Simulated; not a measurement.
# O6Ba2B2Ca, a composed functional: a self-consistent calculation at fixed positions

Program: an electronic-structure code (development build), plane waves with its own PAW datasets. The cell is disordered. It was generated, and needn't be a real material.

## Input

Lengths are in Å, energies in eV and positions fractional. Keys for the starting density, mixing and convergence are left out.

```yaml
crystal:
  lattice:
    - [5.51701, -0.238905, 0.219675]
    - [-1.421631, 5.361456, 0.422155]
    - [-0.3891, 0.564494, 5.351199]
  atoms:
    - { symbol: O, position: [0.20215, 0.191452, 0.890889] }
    - { symbol: O, position: [0.99163, 0.912233, 0.031088] }
    - { symbol: Ba, position: [0.834744, 0.175724, 0.374851] }
    - { symbol: Ba, position: [0.209863, 0.765602, 0.449804] }
    - { symbol: O, position: [0.644133, 0.706833, 0.624424] }
    - { symbol: O, position: [0.838509, 0.424445, 0.734732] }
    - { symbol: O, position: [0.416711, 0.410624, 0.395576] }
    - { symbol: O, position: [0.521198, 0.383104, 0.698755] }
    - { symbol: B, position: [0.698774, 0.662292, 0.264587] }
    - { symbol: B, position: [0.860066, 0.585095, 0.993559] }
    - { symbol: Ca, position: [0.523998, 0.966502, 0.913812] }
kpoints:
  mp_grid: { grid: [4, 4, 4], shift: [0.5, 0.5, 0.0] }
magnetization:
  spin_polarized: false
scf:
  occupations: { method: fermi_dirac }
  lower_state_search: "off"
hamiltonian:
  pseudopotentials: { kind: paw }
  xc: { exchange: r2scan, correlation: pbesol }
basis:
  ecutwfc: 500
```

## Result

- Free energy: -17492.7950 eV per cell, -1590.2541 eV per atom (its zero depends on the PAW datasets)
- Energy extrapolated to zero smearing: -17492.7237 eV per cell
- Valence electrons: 72
- k-points at the start of the run: 32
- Spin: not polarised

Electrons near each atom are the smooth valence density's integral over a sphere (radii in Å: O 0.95, Ba 1.40, B 1.15, Ca 1.40). The spheres may overlap, only waves up to 11 Å⁻¹ are summed, and the values aren't ionic charges.

| Atom | Electrons |
|---|---|
| O 1 | 5.45 |
| O 2 | 5.60 |
| Ba 3 | 7.50 |
| Ba 4 | 7.48 |
| O 5 | 5.62 |
| O 6 | 5.61 |
| O 7 | 5.55 |
| O 8 | 5.49 |
| B 9 | 2.61 |
| B 10 | 2.56 |
| Ca 11 | 8.55 |

Long-wave Fourier components of the smooth valence density, as the integral over the cell of the density times exp(-iG·r), in electrons:

| h k l | d, Å | Re | Im |
|---|---|---|---|
| 0 0 1 | 5.291 | -3.11 | 8.42 |
| 1 0 0 | 5.282 | -5.53 | 6.43 |
| 0 1 0 | 5.218 | -0.23 | -0.64 |
| 1 -1 0 | 4.412 | 5.32 | -4.36 |
| 0 1 1 | 4.134 | 17.0 | -4.29 |
| 1 0 1 | 3.778 | 2.12 | -7.75 |
| 1 0 -1 | 3.699 | 8.82 | 4.91 |
| 1 -1 -1 | 3.659 | -4.19 | -2.76 |
| 0 1 -1 | 3.402 | 9.81 | 2.29 |
| 1 1 0 | 3.265 | 1.97 | -3.60 |
| 1 -1 1 | 3.171 | 4.67 | -3.34 |
| 1 1 1 | 2.961 | -2.98 | -10.0 |
| 2 -1 0 | 2.695 | -4.43 | -6.70 |
| 1 -2 0 | 2.670 | -3.56 | 7.57 |

This state isn't known to be the ground state.
